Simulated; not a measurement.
# Ce2Pt2Si4S3Pb3, PBE: a self-consistent calculation at fixed positions

Program: an electronic-structure code (development build), plane waves with its own PAW datasets. The cell is a stack of two films. It was generated, and needn't be a real material.

## Input

Lengths are in Å, energies in eV and positions fractional. Keys for the starting density, mixing and convergence are left out.

```yaml
crystal:
  lattice:
    - [4.43523, -0.00922, 0.017652]
    - [0.009166, -4.168164, -0.024332]
    - [0.074842, 0.103773, 17.900797]
  atoms:
    - { symbol: Ce, position: [0.804251, 0.9771, 0.163759] }
    - { symbol: Ce, position: [0.805158, 0.403797, 0.370971] }
    - { symbol: Pt, position: [0.261715, 0.918237, 0.426979] }
    - { symbol: Pt, position: [0.243081, 0.37866, 0.096965] }
    - { symbol: Si, position: [0.323731, 0.872266, 0.053059] }
    - { symbol: Si, position: [0.744189, 0.428155, 0.034878] }
    - { symbol: Si, position: [0.223115, 0.918481, 0.299222] }
    - { symbol: Si, position: [0.312677, 0.436201, 0.229508] }
    - { symbol: S, position: [0.792261, 0.578034, 0.558317] }
    - { symbol: S, position: [0.24538, 0.131904, 0.73596] }
    - { symbol: S, position: [0.856071, 0.612033, 0.908573] }
    - { symbol: Pb, position: [0.304258, 0.128286, 0.58234] }
    - { symbol: Pb, position: [0.769093, 0.630796, 0.728385] }
    - { symbol: Pb, position: [0.252182, 0.163701, 0.892989] }
kpoints:
  mp_grid: { grid: [4, 4, 1], shift: [0.0, 0.0, 0.0] }
magnetization:
  spin_polarized: false
scf:
  occupations: { method: fermi_dirac }
  lower_state_search: "off"
hamiltonian:
  pseudopotentials: { kind: paw }
  xc: pbe
basis:
  ecutwfc: 420
```

## Result

- Free energy: -79171.9217 eV per cell, -5655.1373 eV per atom (its zero depends on the PAW datasets)
- Energy extrapolated to zero smearing: -79171.6709 eV per cell
- Valence electrons: 136
- k-points at the start of the run: 10
- Spin: not polarised

Electrons near each atom are the smooth valence density's integral over a sphere (radii in Å: Ce 1.40, Pt 1.40, Si 1.40, S 1.32, Pb 1.40). The spheres may overlap, only waves up to 11 Å⁻¹ are summed, and the values aren't ionic charges.

| Atom | Electrons |
|---|---|
| Ce 1 | 9.41 |
| Ce 2 | 9.24 |
| Pt 3 | 16.99 |
| Pt 4 | 17.53 |
| Si 5 | 3.81 |
| Si 6 | 3.33 |
| Si 7 | 3.60 |
| Si 8 | 3.47 |
| S 9 | 5.14 |
| S 10 | 5.24 |
| S 11 | 5.28 |
| Pb 12 | 11.91 |
| Pb 13 | 11.82 |
| Pb 14 | 11.96 |

Long-wave Fourier components of the smooth valence density, as its integral over the cell times exp(-iG·r), in electrons:

| h k l | d, Å | Re | Im |
|---|---|---|---|
| 0 0 1 | 17.899 | -0.76 | -6.01 |
| 0 0 2 | 8.950 | 8.33 | -5.34 |
| 0 0 3 | 5.966 | -6.51 | -20.8 |
| 0 0 4 | 4.475 | -25.2 | 6.07 |
| 1 0 0 | 4.435 | 4.51 | -24.9 |
| 1 0 1 | 4.313 | -2.13 | -2.68 |
| 1 0 -1 | 4.297 | 8.99 | 0.71 |
| 0 1 0 | 4.168 | 4.30 | -11.7 |
| 0 1 -1 | 4.070 | -11.4 | -9.39 |
| 0 1 1 | 4.049 | -14.3 | -12.6 |
| 1 0 2 | 3.987 | -1.96 | -16.7 |
| 1 0 -2 | 3.961 | -4.06 | -23.9 |
| 0 1 -2 | 3.795 | 12.4 | -14.2 |
| 0 1 2 | 3.761 | -1.72 | 2.56 |

This state isn't known to be the ground state.
